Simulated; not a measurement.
# YGe2Rh2, r2SCAN: a self-consistent calculation at fixed positions

Program: an electronic-structure code (development build), plane waves with its own PAW datasets. The cell is strained, with displaced atoms. It was generated, and needn't be a real material.

## Input

Lengths are in Å, energies in eV and positions fractional. Keys for the starting density, mixing and convergence are left out.

```yaml
crystal:
  lattice:
    - [0.119947, 4.190711, 0.008702]
    - [4.286453, 0.119947, -0.058677]
    - [2.276185, 2.144505, -5.194862]
  atoms:
    - { symbol: "Y", position: [0.029226, 0.971783, 0.030768] }
    - { symbol: Ge, position: [0.311793, 0.321826, 0.269688] }
    - { symbol: Ge, position: [0.619419, 0.659547, 0.748052] }
    - { symbol: Rh, position: [0.775163, 0.291928, 0.555492] }
    - { symbol: Rh, position: [0.293032, 0.741485, 0.473326] }
kpoints:
  mp_grid: { grid: [5, 5, 4], shift: [0.0, 0.5, 0.5] }
magnetization:
  spin_polarized: false
scf:
  occupations: { method: gaussian, width: 0.2441 }
  lower_state_search: "off"
hamiltonian:
  pseudopotentials: { kind: paw }
  xc: r2scan
basis:
  ecutwfc: 500
```

## Result

- Free energy: -25299.3259 eV per cell, -5059.8652 eV per atom (its zero depends on the PAW datasets)
- Energy extrapolated to zero smearing: -25299.2751 eV per cell
- Valence electrons: 73
- k-points at the start of the run: 50
- Spin: not polarised

Electrons near each atom are the smooth valence density's integral over a sphere (radii in Å: Y 1.40, Ge 1.40, Rh 1.40). The spheres may overlap, only waves up to 11 Å⁻¹ are summed, and the values aren't ionic charges.

| Atom | Electrons |
|---|---|
| Y 1 | 8.74 |
| Ge 2 | 13.48 |
| Ge 3 | 13.39 |
| Rh 4 | 16.56 |
| Rh 5 | 16.51 |

Long-wave Fourier components of the smooth valence density, as its integral over the cell times exp(-iG·r), in electrons:

| h k l | d, Å | Re | Im |
|---|---|---|---|
| 0 0 1 | 5.168 | -21.5 | 1.04 |
| 0 1 1 | 3.994 | -1.39 | -2.20 |
| 0 1 0 | 3.916 | -8.13 | 1.02 |
| 1 0 0 | 3.887 | -7.07 | -3.62 |
| 1 0 1 | 3.873 | -15.7 | -3.67 |
| 1 1 1 | 3.081 | 4.14 | 11.2 |
| 1 -1 0 | 2.911 | 2.96 | 3.45 |
| 0 1 2 | 2.721 | 3.65 | 1.94 |
| 1 0 -1 | 2.667 | 25.3 | 3.42 |
| 1 1 2 | 2.666 | 23.4 | -8.33 |
| 1 0 2 | 2.653 | 23.6 | -4.44 |
| 0 1 -1 | 2.648 | 18.3 | 3.51 |
| 1 1 0 | 2.628 | 14.7 | -8.16 |
| 0 0 2 | 2.584 | 2.30 | -2.55 |

This state isn't known to be the ground state.
